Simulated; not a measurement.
# WGe2, a composed functional: a self-consistent calculation at fixed positions

Program: an electronic-structure code (development build), plane waves with its own PAW datasets. The cell is strained, with displaced atoms. It was generated, and needn't be a real material.

## Input

Lengths are in Å, energies in eV and positions fractional. Keys for the starting density, mixing and convergence are left out.

```yaml
crystal:
  lattice:
    - [0.004977, 3.296289, 0.025524]
    - [3.294537, 0.004977, -0.022908]
    - [1.680531, 1.616344, -4.369345]
  atoms:
    - { symbol: W, position: [0.029023, 0.015521, 0.940666] }
    - { symbol: Ge, position: [0.263298, 0.269905, 0.37264] }
    - { symbol: Ge, position: [0.668049, 0.616946, 0.689118] }
kpoints:
  mp_grid: { grid: [6, 6, 4], shift: [0.0, 0.5, 0.0] }
magnetization:
  spin_polarized: false
scf:
  occupations: { method: fermi_dirac }
  lower_state_search: "off"
hamiltonian:
  pseudopotentials: { kind: paw }
  xc:
    exchange: { pbe: { weight: 1.0, kappa: 0.823, mu: 0.1521 } }
    correlation: lda
basis:
  ecutwfc: 420
```

## Result

- Free energy: -18965.8533 eV per cell, -6321.9511 eV per atom (its zero depends on the PAW datasets)
- Energy extrapolated to zero smearing: -18965.8372 eV per cell
- Valence electrons: 42
- k-points at the start of the run: 72
- Spin: not polarised

Electrons near each atom are the smooth valence density's integral over a sphere (radii in Å: W 1.40, Ge 1.40). The spheres may overlap, only waves up to 11 Å⁻¹ are summed, and the values aren't ionic charges.

| Atom | Electrons |
|---|---|
| W 1 | 12.58 |
| Ge 2 | 13.16 |
| Ge 3 | 13.50 |

Long-wave Fourier components of the smooth valence density, as its integral over the cell times exp(-iG·r), in electrons:

| h k l | d, Å | Re | Im |
|---|---|---|---|
| 0 0 1 | 4.370 | -2.81 | 6.19 |
| 1 0 0 | 3.100 | 1.84 | -2.65 |
| 0 1 1 | 3.097 | -2.21 | 0.52 |
| 0 1 0 | 3.068 | -0.99 | -3.93 |
| 1 0 1 | 3.068 | -5.15 | 1.18 |
| 1 1 1 | 2.334 | 20.1 | 6.39 |
| 1 -1 0 | 2.326 | 21.1 | -2.69 |
| 1 0 -1 | 2.200 | 17.8 | 3.56 |
| 0 1 2 | 2.198 | 19.4 | 2.32 |
| 0 0 2 | 2.185 | -2.64 | 5.52 |
| 0 1 -1 | 2.167 | 17.2 | 6.01 |
| 1 0 2 | 2.166 | 19.0 | -0.21 |
| 1 -1 -1 | 2.071 | -6.60 | -2.44 |
| 1 1 0 | 2.059 | -5.01 | -6.94 |

This state isn't known to be the ground state.
